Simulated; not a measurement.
# Rb4Zn2Ge2O8, a composed functional: a self-consistent calculation at fixed positions

Program: an electronic-structure code (development build), plane waves with its own PAW datasets. The cell is a known structure type with other elements put in, at an estimated volume. It was generated, and needn't be a real material.

## Input

Lengths are in Å, energies in eV and positions fractional. Keys for the starting density, mixing and convergence are left out.

```yaml
crystal:
  lattice:
    - [8.05909, 0.0, 0.0]
    - [0.0, 6.245221, 0.0]
    - [-0.010504, 0.0, 6.015606]
  atoms:
    - { symbol: Rb, position: [0.746, 0.695, 0.997] }
    - { symbol: Rb, position: [0.246, 0.305, 0.497] }
    - { symbol: Rb, position: [0.505, 0.177, 0.997] }
    - { symbol: Rb, position: [0.005, 0.823, 0.497] }
    - { symbol: Zn, position: [0.003, 0.192, 0.999] }
    - { symbol: Zn, position: [0.503, 0.808, 0.499] }
    - { symbol: Ge, position: [0.245, 0.688, 0.0] }
    - { symbol: Ge, position: [0.745, 0.312, 0.5] }
    - { symbol: O, position: [0.724, 0.601, 0.435] }
    - { symbol: O, position: [0.224, 0.399, 0.935] }
    - { symbol: O, position: [0.556, 0.154, 0.437] }
    - { symbol: O, position: [0.056, 0.846, 0.937] }
    - { symbol: O, position: [0.935, 0.221, 0.359] }
    - { symbol: O, position: [0.435, 0.779, 0.859] }
    - { symbol: O, position: [0.286, 0.689, 0.302] }
    - { symbol: O, position: [0.786, 0.311, 0.802] }
kpoints:
  mp_grid: { grid: [3, 3, 3], shift: [0.0, 0.0, 0.0] }
magnetization:
  spin_polarized: false
scf:
  occupations: { method: fermi_dirac }
  lower_state_search: "off"
hamiltonian:
  pseudopotentials: { kind: paw }
  xc: { exchange: r2scan, correlation: pbesol }
basis:
  ecutwfc: 500
```

## Result

- Free energy: -32980.7861 eV per cell, -2061.2991 eV per atom (its zero depends on the PAW datasets)
- Energy extrapolated to zero smearing: -32980.7861 eV per cell
- Valence electrons: 136
- k-points at the start of the run: 10
- Spin: not polarised

Electrons near each atom are the smooth valence density's integral over a sphere (radii in Å: Rb 1.40, Zn 1.40, Ge 1.40, O 0.95). The spheres may overlap, only waves up to 11 Å⁻¹ are summed, and the values aren't ionic charges.

| Atom | Electrons |
|---|---|
| Rb 1 | 7.54 |
| Rb 2 | 7.54 |
| Rb 3 | 7.55 |
| Rb 4 | 7.55 |
| Zn 5 | 10.83 |
| Zn 6 | 10.83 |
| Ge 7 | 14.01 |
| Ge 8 | 14.01 |
| O 9 | 5.67 |
| O 10 | 5.67 |
| O 11 | 5.66 |
| O 12 | 5.66 |
| O 13 | 5.67 |
| O 14 | 5.67 |
| O 15 | 5.67 |
| O 16 | 5.67 |

Long-wave Fourier components of the smooth valence density, as its integral over the cell times exp(-iG·r), in electrons:

| h k l | d, Å | Re | Im |
|---|---|---|---|
| 0 1 0 | 6.245 | -5.33 | 0.00 |
| 1 1 0 | 4.936 | 20.4 | -11.8 |
| 1 -1 0 | 4.936 | -20.4 | 11.8 |
| 1 0 -1 | 4.825 | 14.6 | -22.2 |
| 1 0 1 | 4.817 | 12.0 | -24.1 |
| 0 1 1 | 4.333 | 0.52 | 8.75 |
| 0 1 -1 | 4.333 | -0.52 | 8.75 |
| 2 0 0 | 4.029 | -6.77 | -1.20 |
| 1 1 -1 | 3.818 | 2.34 | 9.05 |
| 1 -1 -1 | 3.818 | 2.34 | 9.05 |
| 1 1 1 | 3.814 | 5.92 | 7.72 |
| 1 -1 1 | 3.814 | 5.92 | 7.72 |
| 2 1 0 | 3.386 | 37.8 | -1.26 |
| 2 -1 0 | 3.386 | 37.8 | -1.26 |

This state isn't known to be the ground state.
